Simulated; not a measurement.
# Ge4Mo2, PBE0: a self-consistent calculation at fixed positions

Program: an electronic-structure code (development build), plane waves with its own PAW datasets. The cell is a known structure type with other elements put in, at an estimated volume. It was generated, and needn't be a real material.

## Input

Lengths are in Å, energies in eV and positions fractional. Keys for the starting density, mixing and convergence are left out.

```yaml
crystal:
  lattice:
    - [0.0, 4.44638252, 0.0]
    - [4.44638252, 0.0, 0.0]
    - [2.22319077, 2.22319077, -5.55945188]
  atoms:
    - { symbol: Ge, position: [0.4156, 0.1656, 0.6688] }
    - { symbol: Ge, position: [0.1656, 0.4156, 0.1688] }
    - { symbol: Ge, position: [0.5844, 0.8344, 0.3312] }
    - { symbol: Ge, position: [0.8344, 0.5844, 0.8312] }
    - { symbol: Mo, position: [0.625, 0.375, 0.25], spin: 2.0 }
    - { symbol: Mo, position: [0.375, 0.625, 0.75], spin: 2.0 }
kpoints:
  mp_grid: { grid: [3, 3, 2], shift: [0, 0, 0] }
magnetization:
  spin_polarized: true
scf:
  occupations: { method: cold, width: 0.0643 }
hamiltonian:
  pseudopotentials: { kind: paw }
  xc: pbe0
basis:
  ecutwfc: 420
```

## Result

The hybrid ran on the mesh above. Its free energy and density were then corrected to a 4×4×3 mesh, by adding the change that a PBE run showed between the two meshes.

- Free energy: -27090.6131 eV per cell, -4515.1022 eV per atom (its zero depends on the PAW datasets)
- Valence electrons: 84
- k-points at the start of the run: 8
- Spin: collinear
- Total spin moment of the cell: about 0.1 μB

Electrons near each atom are the smooth valence density's integral over a sphere (radii in Å: Ge 1.40, Mo 1.40). The spheres may overlap, only waves up to 11 Å⁻¹ are summed, and the values aren't ionic charges. The spin moments are the program's own, from other spheres that don't overlap.

| Atom | Electrons | Spin moment, μB |
|---|---|---|
| Ge 1 | 13.51 | 0.00 |
| Ge 2 | 13.51 | 0.00 |
| Ge 3 | 13.51 | 0.00 |
| Ge 4 | 13.51 | 0.00 |
| Mo 5 | 13.65 | 0.03 |
| Mo 6 | 13.65 | 0.03 |

Long-wave Fourier components of the smooth valence density, as its integral over the cell times exp(-iG·r), in electrons:

| h k l | d, Å | Re | Im |
|---|---|---|---|
| 0 1 0 | 4.128 | -22.3 | 0.00 |
| 0 1 1 | 4.128 | -22.3 | 0.00 |
| 1 0 0 | 4.128 | -22.3 | 0.00 |
| 1 0 1 | 4.128 | 22.3 | 0.00 |
| 0 1 2 | 2.847 | -7.70 | 0.00 |
| 0 1 -1 | 2.847 | -7.69 | 0.00 |
| 1 0 2 | 2.847 | -7.70 | 0.00 |
| 1 0 -1 | 2.847 | 7.69 | 0.00 |
| 0 0 2 | 2.780 | -33.6 | 0.00 |
| 1 1 0 | 2.737 | -17.9 | 0.00 |
| 1 1 2 | 2.737 | 17.9 | 0.00 |
| 1 -1 1 | 2.737 | 17.9 | 0.00 |
| 1 -1 -1 | 2.737 | -17.9 | 0.00 |
| 0 2 1 | 2.223 | 41.9 | 0.00 |

This state isn't known to be the ground state.
